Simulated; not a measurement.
# La4Fe4O12, PBE +U: a self-consistent calculation at fixed positions

Program: an electronic-structure code (development build), plane waves with its own PAW datasets. The cell is a known structure type with other elements put in, at an estimated volume. It was generated, and needn't be a real material.

## Input

Lengths are in Å, energies in eV and positions fractional. Keys for the starting density, mixing and convergence are left out.

```yaml
crystal:
  lattice:
    - [5.44796267, 3.14538864, 8.74914569]
    - [-2.72398133, 1.57269432, 4.37457285]
    - [0.0, -3.14537969, 4.37457285]
  atoms:
    - { symbol: La, position: [0.125, 0.25, 0.25] }
    - { symbol: La, position: [0.625, 0.25, 0.25] }
    - { symbol: La, position: [0.375, 0.75, 0.75] }
    - { symbol: La, position: [0.875, 0.75, 0.75] }
    - { symbol: Fe, position: [0.0, 0.0, 0.0], spin: 4.0 }
    - { symbol: Fe, position: [0.5, 0.0, 0.0], spin: -4.0 }
    - { symbol: Fe, position: [0.25, 0.5, 0.5], spin: 4.0 }
    - { symbol: Fe, position: [0.75, 0.5, 0.5], spin: -4.0 }
    - { symbol: O, position: [0.3978, 0.7044, 0.25] }
    - { symbol: O, position: [0.8978, 0.7044, 0.25] }
    - { symbol: O, position: [0.125, 0.7956, 0.7044] }
    - { symbol: O, position: [0.625, 0.7956, 0.7044] }
    - { symbol: O, position: [0.3522, 0.25, 0.7956] }
    - { symbol: O, position: [0.8522, 0.25, 0.7956] }
    - { symbol: O, position: [0.1022, 0.2956, 0.75] }
    - { symbol: O, position: [0.6022, 0.2956, 0.75] }
    - { symbol: O, position: [0.375, 0.2044, 0.2956] }
    - { symbol: O, position: [0.875, 0.2044, 0.2956] }
    - { symbol: O, position: [0.1478, 0.75, 0.2044] }
    - { symbol: O, position: [0.6478, 0.75, 0.2044] }
kpoints:
  mp_grid: { grid: [2, 4, 4], shift: [0.0, 0.5, 0.5] }
magnetization:
  spin_polarized: true
scf:
  occupations: { method: fermi_dirac, width: 0.0658 }
hamiltonian:
  pseudopotentials: { kind: paw }
  xc: pbe
  hubbard:
    projectors: all-electron-ortho-atomic
    sites: [{ species: Fe, l: d, u_eff: 6.07 }]
basis:
  ecutwfc: 420
```

## Result

- Free energy: -49738.2683 eV per cell, -2486.9134 eV per atom (its zero depends on the PAW datasets)
- Energy extrapolated to zero smearing: -49738.2683 eV per cell
- Valence electrons: 180
- k-points at the start of the run: 16 (the crystal's symmetry wasn't imposed)
- Spin: collinear
- Total spin moment of the cell: about 0.0 μB

Electrons near each atom are the smooth valence density's integral over a sphere (radii in Å: La 1.40, Fe 1.40, O 0.95). The spheres may overlap, only waves up to 11 Å⁻¹ are summed, and the values aren't ionic charges. The spin moments are the program's own, from other spheres that don't overlap.

| Atom | Electrons | Spin moment, μB |
|---|---|---|
| La 1 | 8.21 | 0.00 |
| La 2 | 8.21 | 0.00 |
| La 3 | 8.21 | 0.00 |
| La 4 | 8.21 | 0.00 |
| Fe 5 | 16.59 | -3.82 |
| Fe 6 | 16.59 | -3.82 |
| Fe 7 | 16.59 | 3.82 |
| Fe 8 | 16.59 | 3.82 |
| O 9 | 5.78 | 0.00 |
| O 10 | 5.78 | 0.00 |
| O 11 | 5.78 | 0.00 |
| O 12 | 5.78 | 0.00 |
| O 13 | 5.78 | 0.00 |
| O 14 | 5.78 | 0.00 |
| O 15 | 5.78 | 0.00 |
| O 16 | 5.78 | 0.00 |
| O 17 | 5.78 | 0.00 |
| O 18 | 5.78 | 0.00 |
| O 19 | 5.78 | 0.00 |
| O 20 | 5.78 | 0.00 |

Long-wave Fourier components of the smooth valence density, as its integral over the cell times exp(-iG·r), in electrons:

| h k l | d, Å | Re | Im |
|---|---|---|---|
| 2 1 0 | 3.831 | 46.2 | 0.00 |
| 0 1 1 | 3.831 | 46.2 | 0.00 |
| 2 0 1 | 3.831 | 46.2 | 0.00 |
| 2 -1 0 | 2.724 | 37.4 | 0.00 |
| 2 0 -1 | 2.724 | 37.4 | 0.00 |
| 0 1 -1 | 2.724 | 37.4 | 0.00 |
| 2 2 1 | 2.694 | 39.7 | 0.00 |
| 4 1 1 | 2.694 | 39.7 | 0.00 |
| 2 1 2 | 2.694 | 39.7 | 0.00 |
| 4 1 0 | 2.312 | -16.3 | 0.00 |
| 2 2 0 | 2.312 | 16.3 | 0.00 |
| 0 2 1 | 2.312 | -16.3 | 0.00 |
| 4 0 1 | 2.312 | 16.3 | 0.00 |
| 0 1 2 | 2.312 | 16.3 | 0.00 |

This state isn't known to be the ground state.
